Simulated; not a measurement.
# Gd2Cu2, r2SCAN: a self-consistent calculation at fixed positions

Program: an electronic-structure code (development build), plane waves with its own PAW datasets. The cell is a slab in vacuum. It was generated, and needn't be a real material.

## Input

Lengths are in Å, energies in eV and positions fractional. Keys for the starting density, mixing and convergence are left out.

```yaml
crystal:
  lattice:
    - [3.482169, 0.0, 0.0]
    - [0.006615, -3.464269, 0.0]
    - [0.0, 0.0, 22.48455147]
  atoms:
    - { symbol: Gd, position: [0.476296, 0.498024, 0.37803734] }
    - { symbol: Gd, position: [0.475078, 0.514411, 0.53710885] }
    - { symbol: Cu, position: [0.03603, 0.018277, 0.47040679] }
    - { symbol: Cu, position: [0.033406, 0.985342, 0.62196266] }
kpoints:
  mp_grid: { grid: [5, 5, 1], shift: [0.0, 0.5, 0.0] }
magnetization:
  spin_polarized: false
scf:
  occupations: { method: fermi_dirac, width: 0.0376 }
hamiltonian:
  pseudopotentials: { kind: paw }
  xc: r2scan
efield:
  axis: 3
  dipole_correction: true
basis:
  ecutwfc: 500
```

## Result

- Free energy: -31937.3635 eV per cell, -7984.3409 eV per atom (its zero depends on the PAW datasets)
- Energy extrapolated to zero smearing: -31937.3518 eV per cell
- Valence electrons: 74
- k-points at the start of the run: 13
- Spin: not polarised

Electrons near each atom are the smooth valence density's integral over a sphere (radii in Å: Gd 1.40, Cu 1.40). The spheres may overlap, only waves up to 11 Å⁻¹ are summed, and the values aren't ionic charges.

| Atom | Electrons |
|---|---|
| Gd 1 | 15.85 |
| Gd 2 | 15.92 |
| Cu 3 | 18.50 |
| Cu 4 | 18.15 |

Long-wave Fourier components of the smooth valence density, as its integral over the cell times exp(-iG·r), in electrons:

| h k l | d, Å | Re | Im |
|---|---|---|---|
| 0 0 1 | 22.485 | -62.3 | 1.41 |
| 0 0 2 | 11.242 | 34.1 | -2.41 |
| 0 0 3 | 7.495 | -5.03 | 2.23 |
| 0 0 4 | 5.621 | -10.5 | -0.32 |
| 0 0 5 | 4.497 | 8.17 | -2.77 |
| 0 0 6 | 3.747 | 5.74 | 5.54 |
| 1 0 0 | 3.482 | 7.08 | -10.3 |
| 0 1 0 | 3.464 | 7.48 | 0.56 |
| 1 0 1 | 3.441 | -5.35 | 21.7 |
| 1 0 -1 | 3.441 | -6.99 | -4.13 |
| 0 1 1 | 3.424 | -8.16 | 12.9 |
| 0 1 -1 | 3.424 | -4.86 | -13.3 |
| 1 0 2 | 3.326 | 2.86 | -20.6 |
| 1 0 -2 | 3.326 | 4.96 | 10.6 |

This state isn't known to be the ground state.
